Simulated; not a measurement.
# PdTb2Si4Al5, r2SCAN: a self-consistent calculation at fixed positions

Program: an electronic-structure code (development build), plane waves with its own PAW datasets. The cell is a crystal's, with a point defect. It was generated, and needn't be a real material.

## Input

Lengths are in Å, energies in eV and positions fractional. Keys for the starting density, mixing and convergence are left out.

```yaml
crystal:
  lattice:
    - [4.101215, -0.02778, -0.036163]
    - [-2.074666, 3.448091, -0.035218]
    - [-2.206577, 0.906833, 17.050974]
  atoms:
    - { symbol: Pd, position: [0.008428, 0.991557, 0.020049] }
    - { symbol: Tb, position: [0.419683, 0.554586, 0.300845] }
    - { symbol: Tb, position: [0.571476, 0.429175, 0.696485] }
    - { symbol: Si, position: [0.137347, 0.875117, 0.399711] }
    - { symbol: Si, position: [0.884604, 0.152343, 0.589947] }
    - { symbol: Al, position: [0.657114, 0.30537, 0.048255] }
    - { symbol: Al, position: [0.28779, 0.657237, 0.954728] }
    - { symbol: Al, position: [0.186367, 0.798045, 0.554779] }
    - { symbol: Si, position: [0.730389, 0.282094, 0.203986] }
    - { symbol: Si, position: [0.241383, 0.71903, 0.796898] }
    - { symbol: Al, position: [0.019138, 0.926722, 0.154863] }
    - { symbol: Al, position: [0.96906, 0.043974, 0.845223] }
kpoints:
  mp_grid: { grid: [5, 5, 1], shift: [0.5, 0.5, 0.0] }
magnetization:
  spin_polarized: false
scf:
  occupations: { method: cold, width: 0.1006 }
hamiltonian:
  pseudopotentials: { kind: paw }
  xc: r2scan
basis:
  ecutwfc: 500
```

## Result

- Free energy: -32149.4078 eV per cell, -2679.1173 eV per atom (its zero depends on the PAW datasets)
- Energy extrapolated to zero smearing: -32149.4100 eV per cell
- Valence electrons: 87
- k-points at the start of the run: 13
- Spin: not polarised

Electrons near each atom are the smooth valence density's integral over a sphere (radii in Å: Pd 1.40, Tb 1.40, Si 1.40, Al 1.40). The spheres may overlap, only waves up to 11 Å⁻¹ are summed, and the values aren't ionic charges.

| Atom | Electrons |
|---|---|
| Pd 1 | 17.89 |
| Tb 2 | 16.87 |
| Tb 3 | 16.85 |
| Si 4 | 3.03 |
| Si 5 | 3.56 |
| Al 6 | 2.57 |
| Al 7 | 2.18 |
| Al 8 | 2.27 |
| Si 9 | 3.63 |
| Si 10 | 3.60 |
| Al 11 | 2.45 |
| Al 12 | 2.17 |

Long-wave Fourier components of the smooth valence density, as its integral over the cell times exp(-iG·r), in electrons:

| h k l | d, Å | Re | Im |
|---|---|---|---|
| 0 0 1 | 17.043 | 7.42 | -1.64 |
| 0 0 2 | 8.521 | -10.4 | -6.19 |
| 0 0 3 | 5.681 | 36.1 | -3.46 |
| 0 0 4 | 4.261 | 18.0 | -8.53 |
| 1 -1 -1 | 3.534 | -7.75 | 1.47 |
| 1 -1 0 | 3.509 | 25.7 | -2.70 |
| 1 0 0 | 3.483 | -6.28 | -2.21 |
| 1 0 -1 | 3.481 | 27.2 | 1.39 |
| 0 1 0 | 3.432 | -8.25 | -0.04 |
| 1 -1 -2 | 3.414 | 11.5 | 1.59 |
| 0 0 5 | 3.409 | -8.52 | -7.52 |
| 0 1 1 | 3.389 | 25.7 | -0.38 |
| 1 0 1 | 3.348 | 9.15 | -1.35 |
| 1 -1 1 | 3.348 | 21.8 | -3.26 |

This state isn't known to be the ground state.
